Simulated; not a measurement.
# V2O4, r2SCAN +U: a self-consistent calculation at fixed positions

Program: an electronic-structure code (development build), plane waves with its own PAW datasets. The cell is a known structure type with other elements put in, at an estimated volume. It was generated, and needn't be a real material.

## Input

Lengths are in Å, energies in eV and positions fractional. Keys for the starting density, mixing and convergence are left out.

```yaml
crystal:
  lattice:
    - [4.51744469, 0.0, 0.0]
    - [0.0, 4.51744469, 0.0]
    - [0.0, 0.0, 2.96954984]
  atoms:
    - { symbol: V, position: [0.0, 0.0, 0.0], spin: 1.0 }
    - { symbol: V, position: [0.5, 0.5, 0.5], spin: 1.0 }
    - { symbol: O, position: [0.304, 0.304, 0.0] }
    - { symbol: O, position: [0.696, 0.696, 0.0] }
    - { symbol: O, position: [0.804, 0.196, 0.5] }
    - { symbol: O, position: [0.196, 0.804, 0.5] }
kpoints:
  mp_grid: { grid: [4, 4, 6], shift: [0.5, 0.5, 0.5] }
magnetization:
  spin_polarized: true
scf:
  occupations: { method: fermi_dirac, width: 0.0828 }
hamiltonian:
  pseudopotentials: { kind: paw }
  xc: r2scan
  hubbard:
    projectors: all-electron-ortho-atomic
    sites: [{ species: V, l: d, u_eff: 6.41 }]
basis:
  ecutwfc: 500
```

## Result

- Free energy: -8103.8753 eV per cell, -1350.6459 eV per atom (its zero depends on the PAW datasets)
- Energy extrapolated to zero smearing: -8103.8753 eV per cell
- Valence electrons: 50
- k-points at the start of the run: 9
- Spin: collinear
- Total spin moment of the cell: about 2.0 μB

Electrons near each atom are the smooth valence density's integral over a sphere (radii in Å: V 1.40, O 0.95). The spheres may overlap, only waves up to 11 Å⁻¹ are summed, and the values aren't ionic charges. The spin moments are the program's own, from other spheres that don't overlap.

| Atom | Electrons | Spin moment, μB |
|---|---|---|
| V 1 | 13.03 | 0.93 |
| V 2 | 13.03 | 0.93 |
| O 3 | 5.82 | -0.08 |
| O 4 | 5.82 | -0.08 |
| O 5 | 5.82 | -0.08 |
| O 6 | 5.82 | -0.08 |

Long-wave Fourier components of the smooth valence density, as its integral over the cell times exp(-iG·r), in electrons:

| h k l | d, Å | Re | Im |
|---|---|---|---|
| 1 1 0 | 3.194 | 18.8 | 0.00 |
| 1 -1 0 | 3.194 | 18.8 | 0.00 |
| 0 1 1 | 2.481 | 8.63 | 0.00 |
| 0 1 -1 | 2.481 | 8.63 | 0.00 |
| 1 0 1 | 2.481 | 8.63 | 0.00 |
| 1 0 -1 | 2.481 | 8.63 | 0.00 |
| 0 2 0 | 2.259 | 1.78 | 0.00 |
| 2 0 0 | 2.259 | 1.78 | 0.00 |
| 1 1 1 | 2.175 | -12.1 | 0.00 |
| 1 1 -1 | 2.175 | -12.1 | 0.00 |
| 1 -1 1 | 2.175 | 12.1 | 0.00 |
| 1 -1 -1 | 2.175 | 12.1 | 0.00 |
| 1 2 0 | 2.020 | 7.56 | 0.00 |
| 1 -2 0 | 2.020 | -7.56 | 0.00 |

This state isn't known to be the ground state.
